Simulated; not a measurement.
# O6Cs2C6, r2SCAN: a self-consistent calculation at fixed positions

Program: an electronic-structure code (development build), plane waves with its own PAW datasets. The cell is disordered. It was generated, and needn't be a real material.

## Input

Lengths are in Å, energies in eV and positions fractional. Keys for the starting density, mixing and convergence are left out.

```yaml
crystal:
  lattice:
    - [5.86234, -1.369739, -0.081143]
    - [0.173513, 4.965349, -0.36061]
    - [-0.474184, 1.0028, 5.677816]
  atoms:
    - { symbol: O, position: [0.348618, 0.251119, 0.72931] }
    - { symbol: O, position: [0.82814, 0.520656, 0.45137] }
    - { symbol: O, position: [0.329669, 0.931051, 0.41168] }
    - { symbol: O, position: [0.07812, 0.69519, 0.268166] }
    - { symbol: O, position: [0.640437, 0.906003, 0.925732] }
    - { symbol: O, position: [0.614519, 0.636337, 0.29735] }
    - { symbol: Cs, position: [0.775515, 0.437772, 0.947688] }
    - { symbol: Cs, position: [0.929145, 0.035194, 0.515002] }
    - { symbol: C, position: [0.167132, 0.574665, 0.54103] }
    - { symbol: C, position: [0.217942, 0.316274, 0.955972] }
    - { symbol: C, position: [0.410293, 0.066316, 0.112385] }
    - { symbol: C, position: [0.283419, 0.278932, 0.262129] }
    - { symbol: C, position: [0.466672, 0.67253, 0.554757] }
    - { symbol: C, position: [0.466193, 0.978809, 0.68609] }
kpoints:
  mp_grid: { grid: [3, 4, 3], shift: [0.0, 0.5, 0.0] }
magnetization:
  spin_polarized: false
scf:
  occupations: { method: fermi_dirac }
  lower_state_search: "off"
hamiltonian:
  pseudopotentials: { kind: paw }
  xc: r2scan
basis:
  ecutwfc: 500
```

## Result

- Free energy: -16250.9506 eV per cell, -1160.7822 eV per atom (its zero depends on the PAW datasets)
- Energy extrapolated to zero smearing: -16250.8452 eV per cell
- Valence electrons: 78
- k-points at the start of the run: 18
- Spin: not polarised

Electrons near each atom are the smooth valence density's integral over a sphere (radii in Å: O 0.95, Cs 1.40, C 1.06). The spheres may overlap, only waves up to 11 Å⁻¹ are summed, and the values aren't ionic charges.

| Atom | Electrons |
|---|---|
| O 1 | 5.56 |
| O 2 | 5.49 |
| O 3 | 5.59 |
| O 4 | 5.48 |
| O 5 | 5.49 |
| O 6 | 5.43 |
| Cs 7 | 6.83 |
| Cs 8 | 6.86 |
| C 9 | 3.40 |
| C 10 | 3.40 |
| C 11 | 3.30 |
| C 12 | 3.39 |
| C 13 | 3.51 |
| C 14 | 3.59 |

Long-wave Fourier components of the smooth valence density, as its integral over the cell times exp(-iG·r), in electrons:

| h k l | d, Å | Re | Im |
|---|---|---|---|
| 1 0 0 | 5.869 | -6.72 | -2.42 |
| 0 0 1 | 5.718 | -10.2 | -4.16 |
| 0 1 0 | 4.875 | -1.35 | 3.51 |
| 1 0 -1 | 4.356 | -3.57 | 9.80 |
| 1 -1 0 | 4.137 | -0.42 | -5.93 |
| 1 0 1 | 3.877 | -5.65 | -0.05 |
| 0 1 1 | 3.856 | 10.2 | -3.27 |
| 1 -1 -1 | 3.611 | 7.54 | 0.87 |
| 0 1 -1 | 3.579 | -8.09 | -12.0 |
| 1 1 0 | 3.455 | -14.1 | -6.32 |
| 1 -1 1 | 3.141 | -5.25 | 4.05 |
| 1 1 -1 | 2.977 | -2.65 | 8.19 |
| 1 1 1 | 2.938 | -10.7 | 1.91 |
| 2 0 0 | 2.934 | -5.02 | 3.84 |

This state isn't known to be the ground state.
